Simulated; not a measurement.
# Nd2Cu2Ga6, PBE +U: a self-consistent calculation at fixed positions

Program: an electronic-structure code (development build), plane waves with its own PAW datasets. The cell matches entry 4344619 of the Crystallography Open Database, at 1.024 times its volume per atom.

## Input

Lengths are in Å, energies in eV and positions fractional. Keys for the starting density, mixing and convergence are left out.

```yaml
crystal:
  lattice:
    - [-2.12618676, 2.12618676, 5.26532813]
    - [2.12618676, -2.12618676, 5.26532813]
    - [4.25237353, 4.25237353, -10.53065625]
  atoms:
    - { symbol: Nd, position: [0.5691, 0.5691, 0.0], spin: 3.0 }
    - { symbol: Nd, position: [0.5691, 0.5691, 0.5], spin: -3.0 }
    - { symbol: Cu, position: [0.1845, 0.1845, 0.0], spin: 1.0 }
    - { symbol: Cu, position: [0.1845, 0.1845, 0.5], spin: -1.0 }
    - { symbol: Ga, position: [0.9572, 0.9572, 0.0] }
    - { symbol: Ga, position: [0.9572, 0.9572, 0.5] }
    - { symbol: Ga, position: [0.8195, 0.3195, 0.25] }
    - { symbol: Ga, position: [0.8195, 0.3195, 0.75] }
    - { symbol: Ga, position: [0.3195, 0.8195, 0.25] }
    - { symbol: Ga, position: [0.3195, 0.8195, 0.75] }
kpoints:
  mp_grid: { grid: [5, 5, 3], shift: [0.0, 0.0, 0.0] }
magnetization:
  spin_polarized: true
scf:
  occupations: { method: fermi_dirac }
hamiltonian:
  pseudopotentials: { kind: paw }
  xc: pbe
  hubbard:
    projectors: all-electron-ortho-atomic
    sites:
      - { species: Cu, l: d, u: 2.64, j: 0.73 }
      - { species: Nd, l: f, u: 3.55, j: 0.45 }
basis:
  ecutwfc: 420
```

## Result

- Free energy: -50614.9703 eV per cell, -5061.4970 eV per atom (its zero depends on the PAW datasets)
- Energy extrapolated to zero smearing: -50614.9048 eV per cell
- Valence electrons: 144
- k-points at the start of the run: 24
- Spin: collinear
- Total spin moment of the cell: about 0.0 μB

Electrons near each atom are the smooth valence density's integral over a sphere (radii in Å: Nd 1.40, Cu 1.40, Ga 1.40). The spheres may overlap, only waves up to 11 Å⁻¹ are summed, and the values aren't ionic charges. The spin moments are the program's own, from other spheres that don't overlap.

| Atom | Electrons | Spin moment, μB |
|---|---|---|
| Nd 1 | 11.42 | 3.09 |
| Nd 2 | 11.42 | -3.09 |
| Cu 3 | 18.75 | 0.00 |
| Cu 4 | 18.75 | 0.00 |
| Ga 5 | 12.34 | 0.00 |
| Ga 6 | 12.34 | 0.00 |
| Ga 7 | 12.14 | 0.00 |
| Ga 8 | 12.14 | 0.00 |
| Ga 9 | 12.14 | 0.00 |
| Ga 10 | 12.14 | 0.00 |

Long-wave Fourier components of the smooth valence density, as the integral over the cell of the density times exp(-iG·r), in electrons:

| h k l | d, Å | Re | Im |
|---|---|---|---|
| 1 1 -2 | 5.265 | -19.5 | 4.85 |
| 1 0 -2 | 3.943 | 17.3 | -16.9 |
| 0 1 -2 | 3.943 | 17.3 | -16.9 |
| 1 0 0 | 3.943 | 17.3 | -16.9 |
| 0 1 0 | 3.943 | 17.3 | -16.9 |
| 0 0 2 | 3.007 | 23.8 | 0.00 |
| 1 -1 0 | 3.007 | 23.8 | 0.00 |
| 2 1 -4 | 2.707 | -17.3 | 32.3 |
| 2 1 -2 | 2.707 | -17.3 | 32.3 |
| 1 2 -4 | 2.707 | -17.3 | 32.3 |
| 1 2 -2 | 2.707 | -17.3 | 32.3 |
| 2 2 -4 | 2.633 | -1.73 | -1.60 |
| 1 1 -4 | 2.611 | 24.3 | -45.1 |
| 1 1 0 | 2.611 | 24.3 | -45.0 |

This state isn't known to be the ground state. An open f shell has many self-consistent states, and a run often ends in a higher one.
